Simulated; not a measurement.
# P2ZrH2O6, r2SCAN: a self-consistent calculation at fixed positions

Program: an electronic-structure code (development build), plane waves with its own PAW datasets. The cell is strained, with displaced atoms. It was generated, and needn't be a real material.

## Input

Lengths are in Å, energies in eV and positions fractional. Keys for the starting density, mixing and convergence are left out.

```yaml
crystal:
  lattice:
    - [5.234251, 0.049578, -0.018353]
    - [-2.57419, 4.535592, 0.018332]
    - [-0.018899, 0.010886, 5.298499]
  atoms:
    - { symbol: P, position: [0.335857, 0.671701, 0.299099] }
    - { symbol: P, position: [0.65419, 0.330025, 0.70125] }
    - { symbol: Zr, position: [0.000387, 0.002289, 0.004228] }
    - { symbol: H, position: [0.33448, 0.669393, 0.549086] }
    - { symbol: H, position: [0.669368, 0.333503, 0.444763] }
    - { symbol: O, position: [0.182675, 0.819055, 0.219985] }
    - { symbol: O, position: [0.179651, 0.360216, 0.210941] }
    - { symbol: O, position: [0.636116, 0.823227, 0.212673] }
    - { symbol: O, position: [0.825327, 0.188198, 0.783285] }
    - { symbol: O, position: [0.814618, 0.634118, 0.785247] }
    - { symbol: O, position: [0.357177, 0.181791, 0.78616] }
kpoints:
  mp_grid: { grid: [4, 4, 4], shift: [0.0, 0.0, 0.5] }
magnetization:
  spin_polarized: false
scf:
  occupations: { method: fermi_dirac, width: 0.0284 }
  lower_state_search: "off"
hamiltonian:
  pseudopotentials: { kind: paw }
  xc: r2scan
basis:
  ecutwfc: 500
```

## Result

- Free energy: -9165.0310 eV per cell, -833.1846 eV per atom (its zero depends on the PAW datasets)
- Energy extrapolated to zero smearing: -9165.0310 eV per cell
- Valence electrons: 60
- k-points at the start of the run: 32
- Spin: not polarised

Electrons near each atom are the smooth valence density's integral over a sphere (radii in Å: P 1.39, Zr 1.40, H 0.66, O 0.95). The spheres may overlap, only waves up to 11 Å⁻¹ are summed, and the values aren't ionic charges.

| Atom | Electrons |
|---|---|
| P 1 | 10.17 |
| P 2 | 10.09 |
| Zr 3 | 10.70 |
| H 4 | 0.86 |
| H 5 | 0.83 |
| O 6 | 6.15 |
| O 7 | 6.06 |
| O 8 | 6.10 |
| O 9 | 6.08 |
| O 10 | 6.08 |
| O 11 | 6.11 |

Long-wave Fourier components of the smooth valence density, as the integral over the cell of the density times exp(-iG·r), in electrons:

| h k l | d, Å | Re | Im |
|---|---|---|---|
| 0 0 1 | 5.298 | 12.5 | -0.23 |
| 1 0 0 | 4.577 | 6.54 | -0.26 |
| 0 1 0 | 4.560 | 6.56 | -0.40 |
| 1 -1 0 | 4.503 | 6.60 | 0.20 |
| 1 0 -1 | 3.471 | 21.3 | 0.03 |
| 0 1 1 | 3.463 | 21.4 | -1.01 |
| 1 0 1 | 3.456 | -4.47 | -0.05 |
| 0 1 -1 | 3.449 | -4.92 | 0.36 |
| 1 -1 -1 | 3.445 | -4.32 | 0.01 |
| 1 -1 1 | 3.417 | 21.4 | 0.67 |
| 1 1 0 | 2.650 | 0.80 | -0.79 |
| 0 0 2 | 2.649 | -18.2 | -0.30 |
| 2 -1 0 | 2.617 | 0.67 | 0.11 |
| 1 -2 0 | 2.607 | 0.78 | 0.67 |

This state isn't known to be the ground state.
